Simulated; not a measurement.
# O6WSr2Ru, PBE: a self-consistent calculation at fixed positions

Program: an electronic-structure code (development build), plane waves with its own PAW datasets. The cell is a known structure type with other elements put in, then strained and with its atoms displaced. It was generated, and needn't be a real material.

## Input

Lengths are in Å, energies in eV and positions fractional. Keys for the starting density, mixing and convergence are left out.

```yaml
crystal:
  lattice:
    - [-0.042373, 4.078911, 4.12112]
    - [4.106532, 0.00698, 4.071768]
    - [4.007039, 3.930065, 0.106473]
  atoms:
    - { symbol: O, position: [0.775918, 0.244594, 0.229332] }
    - { symbol: O, position: [0.232448, 0.743272, 0.278382] }
    - { symbol: O, position: [0.266715, 0.754076, 0.766396] }
    - { symbol: O, position: [0.76704, 0.22506, 0.761964] }
    - { symbol: O, position: [0.258576, 0.220648, 0.771799] }
    - { symbol: O, position: [0.751445, 0.747384, 0.258472] }
    - { symbol: W, position: [0.02199, 0.990682, 0.014846] }
    - { symbol: Sr, position: [0.253648, 0.244518, 0.218927] }
    - { symbol: Sr, position: [0.744437, 0.739599, 0.75442] }
    - { symbol: Ru, position: [0.503977, 0.487075, 0.50866] }
kpoints:
  mp_grid: { grid: [4, 4, 4], shift: [0.0, 0.5, 0.5] }
magnetization:
  spin_polarized: false
scf:
  occupations: { method: fermi_dirac }
  lower_state_search: "off"
hamiltonian:
  pseudopotentials: { kind: paw }
  xc: pbe
basis:
  ecutwfc: 420
```

## Result

- Free energy: -26763.4327 eV per cell, -2676.3433 eV per atom (its zero depends on the PAW datasets)
- Energy extrapolated to zero smearing: -26763.4266 eV per cell
- Valence electrons: 86
- k-points at the start of the run: 32
- Spin: not polarised

Electrons near each atom are the smooth valence density's integral over a sphere (radii in Å: O 0.95, W 1.40, Sr 1.40, Ru 1.40). The spheres may overlap, only waves up to 11 Å⁻¹ are summed, and the values aren't ionic charges.

| Atom | Electrons |
|---|---|
| O 1 | 5.74 |
| O 2 | 5.77 |
| O 3 | 5.71 |
| O 4 | 5.69 |
| O 5 | 5.77 |
| O 6 | 5.68 |
| W 7 | 13.27 |
| Sr 8 | 8.02 |
| Sr 9 | 8.01 |
| Ru 10 | 15.38 |

Long-wave Fourier components of the smooth valence density, as its integral over the cell times exp(-iG·r), in electrons:

| h k l | d, Å | Re | Im |
|---|---|---|---|
| 1 0 0 | 4.758 | -1.72 | -1.06 |
| 1 1 1 | 4.691 | -2.07 | -1.95 |
| 0 1 0 | 4.679 | -0.81 | -0.28 |
| 0 0 1 | 4.528 | 0.14 | -0.06 |
| 0 1 1 | 4.076 | 19.4 | -2.09 |
| 1 1 0 | 4.041 | 19.0 | -1.79 |
| 1 0 1 | 3.997 | 18.7 | -5.43 |
| 1 -1 0 | 2.906 | 16.2 | -1.81 |
| 2 1 1 | 2.899 | 15.6 | -2.48 |
| 1 2 1 | 2.891 | 16.1 | 2.65 |
| 1 0 -1 | 2.848 | 15.7 | 1.11 |
| 1 1 2 | 2.804 | 15.2 | 0.78 |
| 0 1 -1 | 2.788 | 15.5 | -1.75 |
| 0 2 1 | 2.477 | -1.96 | -0.68 |

This state isn't known to be the ground state.
